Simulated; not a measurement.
# CoO2H2, a composed functional: a self-consistent calculation at fixed positions

Program: an electronic-structure code (development build), plane waves with its own PAW datasets. The cell matches entry 1548810 of the Crystallography Open Database, at 1.044 times its volume per atom.

## Input

Lengths are in Å, energies in eV and positions fractional. Keys for the starting density, mixing and convergence are left out.

```yaml
crystal:
  lattice:
    - [3.23186, 0.0, 0.0]
    - [-1.61593, 2.798876, 0.0]
    - [0.0, 0.0, 4.719977]
  atoms:
    - { symbol: Co, position: [0.0, 0.0, 0.0], spin: 3.0 }
    - { symbol: O, position: [0.3333, 0.6667, 0.2246], spin: 0.0 }
    - { symbol: O, position: [0.6667, 0.3333, 0.7754], spin: 0.0 }
    - { symbol: H, position: [0.3333, 0.6667, 0.429], spin: 0.0 }
    - { symbol: H, position: [0.6667, 0.3333, 0.571], spin: 0.0 }
kpoints:
  mp_grid: { grid: [6, 6, 4], shift: [0, 0, 0] }
magnetization:
  spin_polarized: true
scf:
  occupations: { method: fermi_dirac }
hamiltonian:
  pseudopotentials: { kind: paw }
  xc:
    exchange: pbe
    correlation: pbe
    exx: { coeff: 0.112, omega: 0.266 }
basis:
  ecutwfc: 420
```

## Result

- Free energy: -6291.5381 eV per cell, -1258.3076 eV per atom (its zero depends on the PAW datasets)
- Energy extrapolated to zero smearing: -6291.5380 eV per cell
- Valence electrons: 31
- k-points at the start of the run: 47
- Spin: collinear
- Total spin moment of the cell: about 3.0 μB

Electrons near each atom are the smooth valence density's integral over a sphere (radii in Å: Co 1.39, O 0.95, H 0.66). The spheres may overlap, only waves up to 11 Å⁻¹ are summed, and the values aren't ionic charges. The spin moments are the program's own, from other spheres that don't overlap.

| Atom | Electrons | Spin moment, μB |
|---|---|---|
| Co 1 | 16.20 | 2.62 |
| O 2 | 5.87 | 0.05 |
| O 3 | 5.87 | 0.05 |
| H 4 | 1.06 | 0.00 |
| H 5 | 1.06 | 0.00 |

Long-wave Fourier components of the smooth valence density, as its integral over the cell times exp(-iG·r), in electrons:

| h k l | d, Å | Re | Im |
|---|---|---|---|
| 0 0 1 | 4.720 | 15.1 | 0.00 |
| 0 1 0 | 2.799 | 7.29 | 0.00 |
| 1 0 0 | 2.799 | 7.26 | 0.00 |
| 1 -1 0 | 2.799 | 7.25 | 0.00 |
| 0 1 1 | 2.407 | 17.6 | 0.00 |
| 0 1 -1 | 2.407 | 4.04 | 0.00 |
| 1 0 1 | 2.407 | 3.97 | 0.00 |
| 1 0 -1 | 2.407 | 17.6 | 0.00 |
| 1 -1 1 | 2.407 | 17.6 | 0.00 |
| 1 -1 -1 | 2.407 | 3.97 | 0.00 |
| 0 0 2 | 2.360 | 4.13 | 0.00 |
| 0 1 2 | 1.804 | 12.0 | 0.00 |
| 0 1 -2 | 1.804 | 10.2 | 0.00 |
| 1 0 2 | 1.804 | 10.0 | 0.00 |

This state isn't known to be the ground state.
